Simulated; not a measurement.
# O, PBE: a self-consistent calculation at fixed positions

Program: an electronic-structure code (development build), plane waves with its own PAW datasets. The system is an isolated atom, molecule or cluster in a periodic box.

## Input

Lengths are in Å, energies in eV and positions fractional. Keys for the starting density, mixing and convergence are left out.

```yaml
crystal:
  lattice:
    - [5.417797, 0.0, 0.0]
    - [0.0, 9.115521, 0.0]
    - [0.0, 0.0, 7.303029]
  atoms:
    - { symbol: O, position: [0.164996, 0.01367, 0.067296] }
kpoints:
  mp_grid: { grid: [1, 1, 1], shift: [0.0, 0.0, 0.0] }
magnetization:
  spin_polarized: false
scf:
  occupations: { method: fermi_dirac }
  lower_state_search: "off"
hamiltonian:
  pseudopotentials: { kind: paw }
  xc: pbe
basis:
  ecutwfc: 420
```

## Result

- Free energy: -560.3283 eV per cell, -560.3283 eV per atom (its zero depends on the PAW datasets)
- Energy extrapolated to zero smearing: -560.1374 eV per cell
- Valence electrons: 6
- k-points at the start of the run: 1
- Spin: not polarised

Electrons near each atom are the smooth valence density's integral over a sphere (radii in Å: O 0.95). The spheres may overlap, only waves up to 11 Å⁻¹ are summed, and the values aren't ionic charges.

| Atom | Electrons |
|---|---|
| O 1 | 5.00 |

Long-wave Fourier components of the smooth valence density, as its integral over the cell times exp(-iG·r), in electrons:

| h k l | d, Å | Re | Im |
|---|---|---|---|
| 0 1 0 | 9.116 | 5.73 | -0.49 |
| 0 0 1 | 7.303 | 5.12 | -2.30 |
| 0 1 1 | 5.699 | 4.71 | -2.62 |
| 0 1 -1 | 5.699 | 5.09 | 1.78 |
| 1 0 0 | 5.418 | 2.72 | -4.59 |
| 1 1 0 | 4.657 | 2.22 | -4.62 |
| 1 -1 0 | 4.657 | 2.98 | -4.17 |
| 0 2 0 | 4.558 | 5.01 | -0.87 |
| 1 0 1 | 4.351 | 0.56 | -4.98 |
| 1 0 -1 | 4.351 | 4.10 | -2.89 |
| 1 1 1 | 3.927 | 0.12 | -4.81 |
| 1 1 -1 | 3.927 | 3.68 | -3.10 |
| 1 -1 1 | 3.927 | 0.94 | -4.72 |
| 1 -1 -1 | 3.927 | 4.16 | -2.43 |

This state isn't known to be the ground state.
